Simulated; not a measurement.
# BaO, HSE06: a self-consistent calculation at fixed positions

Program: an electronic-structure code (development build), plane waves with its own PAW datasets. The cell is a known structure type with other elements put in, then strained and with its atoms displaced. It was generated, and needn't be a real material.

## Input

Lengths are in Å, energies in eV and positions fractional. Keys for the starting density, mixing and convergence are left out.

```yaml
crystal:
  lattice:
    - [-0.056628, 2.698643, 2.708703]
    - [2.659537, -0.0242, 2.676276]
    - [2.678272, 2.68495, -0.042935]
  atoms:
    - { symbol: Ba, position: [0.016137, 0.968343, 0.982703] }
    - { symbol: O, position: [0.49185, 0.50721, 0.490661] }
kpoints:
  mp_grid: { grid: [3, 4, 4], shift: [0, 0, 0] }
magnetization:
  spin_polarized: false
scf:
  occupations: { method: fermi_dirac }
hamiltonian:
  pseudopotentials: { kind: paw }
  xc: hse06
basis:
  ecutwfc: 420
```

## Result

The hybrid ran on the mesh above. Its free energy and density were then corrected to a 6×6×6 mesh, by adding the change that a PBE run showed between the two meshes.

- Free energy: -6524.0510 eV per cell, -3262.0255 eV per atom (its zero depends on the PAW datasets)
- Valence electrons: 16
- k-points at the start of the run: 26
- Spin: not polarised

Electrons near each atom are the smooth valence density's integral over a sphere (radii in Å: Ba 1.40, O 0.95). The spheres may overlap, only waves up to 11 Å⁻¹ are summed, and the values aren't ionic charges.

| Atom | Electrons |
|---|---|
| Ba 1 | 7.45 |
| O 2 | 5.66 |

Long-wave Fourier components of the smooth valence density, as its integral over the cell times exp(-iG·r), in electrons:

| h k l | d, Å | Re | Im |
|---|---|---|---|
| 1 0 0 | 3.163 | -1.02 | -0.63 |
| 0 0 1 | 3.142 | -1.04 | 0.13 |
| 0 1 0 | 3.113 | -1.12 | 0.94 |
| 1 1 1 | 3.076 | -1.16 | 0.44 |
| 1 1 0 | 2.713 | 7.17 | 0.30 |
| 1 0 1 | 2.704 | 7.12 | 0.50 |
| 0 1 1 | 2.696 | 6.99 | 0.90 |
| 1 0 -1 | 1.940 | 3.60 | -0.18 |
| 1 -1 0 | 1.923 | 3.48 | 0.06 |
| 0 1 -1 | 1.919 | 3.49 | -0.23 |
| 2 1 1 | 1.911 | 3.45 | 0.39 |
| 1 1 2 | 1.896 | 3.34 | 0.54 |
| 1 2 1 | 1.886 | 3.29 | 0.29 |
| 2 1 0 | 1.647 | -2.02 | -0.10 |

This state isn't known to be the ground state.
